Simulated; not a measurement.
# Ru2As4, r2SCAN: a self-consistent calculation at fixed positions

Program: an electronic-structure code (development build), plane waves with its own PAW datasets. The cell is a known structure type with other elements put in, at an estimated volume. It was generated, and needn't be a real material.

## Input

Lengths are in Å, energies in eV and positions fractional. Keys for the starting density, mixing and convergence are left out.

```yaml
crystal:
  lattice:
    - [5.29124874, 0.0, 0.0]
    - [0.0, 6.09224218, 0.0]
    - [0.0, 0.0, 2.96872101]
  atoms:
    - { symbol: Ru, position: [0.0, 0.0, 0.0] }
    - { symbol: Ru, position: [0.5, 0.5, 0.5] }
    - { symbol: As, position: [0.1617, 0.3727, 0.0] }
    - { symbol: As, position: [0.8383, 0.6273, 0.0] }
    - { symbol: As, position: [0.6617, 0.1273, 0.5] }
    - { symbol: As, position: [0.3383, 0.8727, 0.5] }
kpoints:
  mp_grid: { grid: [4, 3, 6], shift: [0.5, 0.0, 0.0] }
magnetization:
  spin_polarized: false
scf:
  occupations: { method: fermi_dirac }
  lower_state_search: "off"
hamiltonian:
  pseudopotentials: { kind: paw }
  xc: r2scan
basis:
  ecutwfc: 500
```

## Result

- Free energy: -31242.0966 eV per cell, -5207.0161 eV per atom (its zero depends on the PAW datasets)
- Energy extrapolated to zero smearing: -31242.0952 eV per cell
- Valence electrons: 92
- k-points at the start of the run: 16
- Spin: not polarised

Electrons near each atom are the smooth valence density's integral over a sphere (radii in Å: Ru 1.40, As 1.40). The spheres may overlap, only waves up to 11 Å⁻¹ are summed, and the values aren't ionic charges.

| Atom | Electrons |
|---|---|
| Ru 1 | 15.58 |
| Ru 2 | 15.58 |
| As 3 | 14.47 |
| As 4 | 14.47 |
| As 5 | 14.47 |
| As 6 | 14.47 |

Long-wave Fourier components of the smooth valence density, as its integral over the cell times exp(-iG·r), in electrons:

| h k l | d, Å | Re | Im |
|---|---|---|---|
| 1 1 0 | 3.995 | 6.66 | 0.00 |
| 1 -1 0 | 3.995 | 6.66 | 0.00 |
| 0 2 0 | 3.046 | 18.3 | 0.00 |
| 0 1 1 | 2.669 | -8.56 | 0.00 |
| 0 1 -1 | 2.669 | -8.56 | 0.00 |
| 2 0 0 | 2.646 | 0.59 | 0.00 |
| 1 2 0 | 2.640 | 31.0 | 0.00 |
| 1 -2 0 | 2.640 | -31.0 | 0.00 |
| 1 0 1 | 2.589 | 35.9 | 0.00 |
| 1 0 -1 | 2.589 | 35.9 | 0.00 |
| 2 1 0 | 2.427 | -22.1 | 0.00 |
| 2 -1 0 | 2.427 | 22.1 | 0.00 |
| 1 1 1 | 2.383 | -20.6 | 0.00 |
| 1 1 -1 | 2.383 | -20.6 | 0.00 |

This state isn't known to be the ground state.
